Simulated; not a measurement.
# PrSc, r2SCAN: a self-consistent calculation at fixed positions

Program: an electronic-structure code (development build), plane waves with its own PAW datasets. The cell is a known structure type with other elements put in, at an estimated volume. It was generated, and needn't be a real material.

## Input

Lengths are in Å, energies in eV and positions fractional. Keys for the starting density, mixing and convergence are left out.

```yaml
crystal:
  lattice:
    - [0.0, 2.90887353, 2.90887353]
    - [2.90887353, 0.0, 2.90887353]
    - [2.90887353, 2.90887353, 0.0]
  atoms:
    - { symbol: Pr, position: [0.0, 0.0, 0.0] }
    - { symbol: Sc, position: [0.5, 0.5, 0.5] }
kpoints:
  mp_grid: { grid: [5, 5, 5], shift: [0.0, 0.0, 0.0] }
magnetization:
  spin_polarized: false
scf:
  occupations: { method: cold, width: 0.1386 }
hamiltonian:
  pseudopotentials: { kind: paw }
  xc: r2scan
basis:
  ecutwfc: 500
```

## Result

- Free energy: -9086.1055 eV per cell, -4543.0528 eV per atom (its zero depends on the PAW datasets)
- Energy extrapolated to zero smearing: -9086.0977 eV per cell
- Valence electrons: 24
- k-points at the start of the run: 63 (the crystal's symmetry wasn't imposed)
- Spin: not polarised

Electrons near each atom are the smooth valence density's integral over a sphere (radii in Å: Pr 1.40, Sc 1.40). The spheres may overlap, only waves up to 11 Å⁻¹ are summed, and the values aren't ionic charges.

| Atom | Electrons |
|---|---|
| Pr 1 | 10.69 |
| Sc 2 | 9.80 |

Long-wave Fourier components of the smooth valence density, as its integral over the cell times exp(-iG·r), in electrons:

| h k l | d, Å | Re | Im |
|---|---|---|---|
| 0 0 1 | 3.359 | -0.46 | 0.00 |
| 0 1 0 | 3.359 | -0.46 | 0.00 |
| 1 0 0 | 3.359 | -0.46 | 0.00 |
| 1 1 1 | 3.359 | -0.46 | 0.00 |
| 0 1 1 | 2.909 | 11.3 | 0.00 |
| 1 0 1 | 2.909 | 11.3 | 0.00 |
| 1 1 0 | 2.909 | 11.3 | 0.00 |
| 0 1 -1 | 2.057 | 6.91 | 0.00 |
| 1 0 -1 | 2.057 | 6.91 | 0.00 |
| 1 1 2 | 2.057 | 6.91 | 0.00 |
| 1 -1 0 | 2.057 | 6.91 | 0.00 |
| 1 2 1 | 2.057 | 6.91 | 0.00 |
| 2 1 1 | 2.057 | 6.91 | 0.00 |
| 0 1 2 | 1.754 | -1.92 | 0.00 |

This state isn't known to be the ground state.
